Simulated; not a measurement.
# O6Ni2H6, a composed functional: a self-consistent calculation at fixed positions

Program: an electronic-structure code (development build), plane waves with its own PAW datasets. The cell is a known structure type with other elements put in, at an estimated volume. It was generated, and needn't be a real material.

## Input

Lengths are in Å, energies in eV and positions fractional. Keys for the starting density, mixing and convergence are left out.

```yaml
crystal:
  lattice:
    - [5.720586, 0.0, 0.0]
    - [-2.860293, 4.954177, 0.0]
    - [0.0, 0.0, 3.243735]
  atoms:
    - { symbol: O, position: [0.3951, 0.3112, 0.25] }
    - { symbol: O, position: [0.0839, 0.3951, 0.75] }
    - { symbol: O, position: [0.6888, 0.0839, 0.25] }
    - { symbol: O, position: [0.6049, 0.6888, 0.75] }
    - { symbol: O, position: [0.9161, 0.6049, 0.25] }
    - { symbol: O, position: [0.3112, 0.9161, 0.75] }
    - { symbol: Ni, position: [0.33333, 0.66667, 0.25] }
    - { symbol: Ni, position: [0.66666, 0.33333, 0.75] }
    - { symbol: H, position: [0.277054, 0.135931, 0.25] }
    - { symbol: H, position: [0.141123, 0.277054, 0.75] }
    - { symbol: H, position: [0.864069, 0.141123, 0.25] }
    - { symbol: H, position: [0.722946, 0.864069, 0.75] }
    - { symbol: H, position: [0.858877, 0.722946, 0.25] }
    - { symbol: H, position: [0.135931, 0.858877, 0.75] }
kpoints:
  mp_grid: { grid: [4, 4, 6], shift: [0.0, 0.0, 0.0] }
magnetization:
  spin_polarized: false
scf:
  occupations: { method: fermi_dirac }
  lower_state_search: "off"
hamiltonian:
  pseudopotentials: { kind: paw }
  xc:
    exchange: { pbe: { weight: 1.0, kappa: 1.019, mu: 0.1999 } }
    correlation: pbe
total_charge: -2
basis:
  ecutwfc: 420
```

## Result

- Free energy: -15134.1898 eV per cell, -1081.0136 eV per atom (its zero depends on the PAW datasets)
- Energy extrapolated to zero smearing: -15133.9447 eV per cell
- Valence electrons: 80
- k-points at the start of the run: 16
- Spin: not polarised

Electrons near each atom are the smooth valence density's integral over a sphere (radii in Å: O 0.95, Ni 1.38, H 0.66). The spheres may overlap, only waves up to 11 Å⁻¹ are summed, and the values aren't ionic charges.

| Atom | Electrons |
|---|---|
| O 1 | 5.97 |
| O 2 | 5.97 |
| O 3 | 5.97 |
| O 4 | 5.97 |
| O 5 | 5.97 |
| O 6 | 5.97 |
| Ni 7 | 17.60 |
| Ni 8 | 17.60 |
| H 9 | 1.34 |
| H 10 | 1.34 |
| H 11 | 1.34 |
| H 12 | 1.34 |
| H 13 | 1.34 |
| H 14 | 1.34 |

Long-wave Fourier components of the smooth valence density, as its integral over the cell times exp(-iG·r), in electrons:

| h k l | d, Å | Re | Im |
|---|---|---|---|
| 1 0 0 | 4.954 | -17.7 | 0.00 |
| 1 -1 0 | 4.954 | -17.7 | 0.00 |
| 0 1 0 | 4.954 | -17.7 | 0.00 |
| 2 -1 0 | 2.860 | 15.8 | 0.00 |
| 1 1 0 | 2.860 | 15.8 | 0.00 |
| 1 -2 0 | 2.860 | 15.8 | 0.00 |
| 1 0 1 | 2.714 | -14.9 | 0.00 |
| 1 0 -1 | 2.714 | 14.9 | 0.00 |
| 1 -1 1 | 2.714 | 14.9 | 0.00 |
| 1 -1 -1 | 2.714 | -14.9 | 0.00 |
| 0 1 1 | 2.714 | 14.9 | 0.00 |
| 0 1 -1 | 2.714 | -14.9 | 0.00 |
| 2 0 0 | 2.477 | -13.4 | 0.00 |
| 2 -2 0 | 2.477 | -13.4 | 0.00 |

This state isn't known to be the ground state.
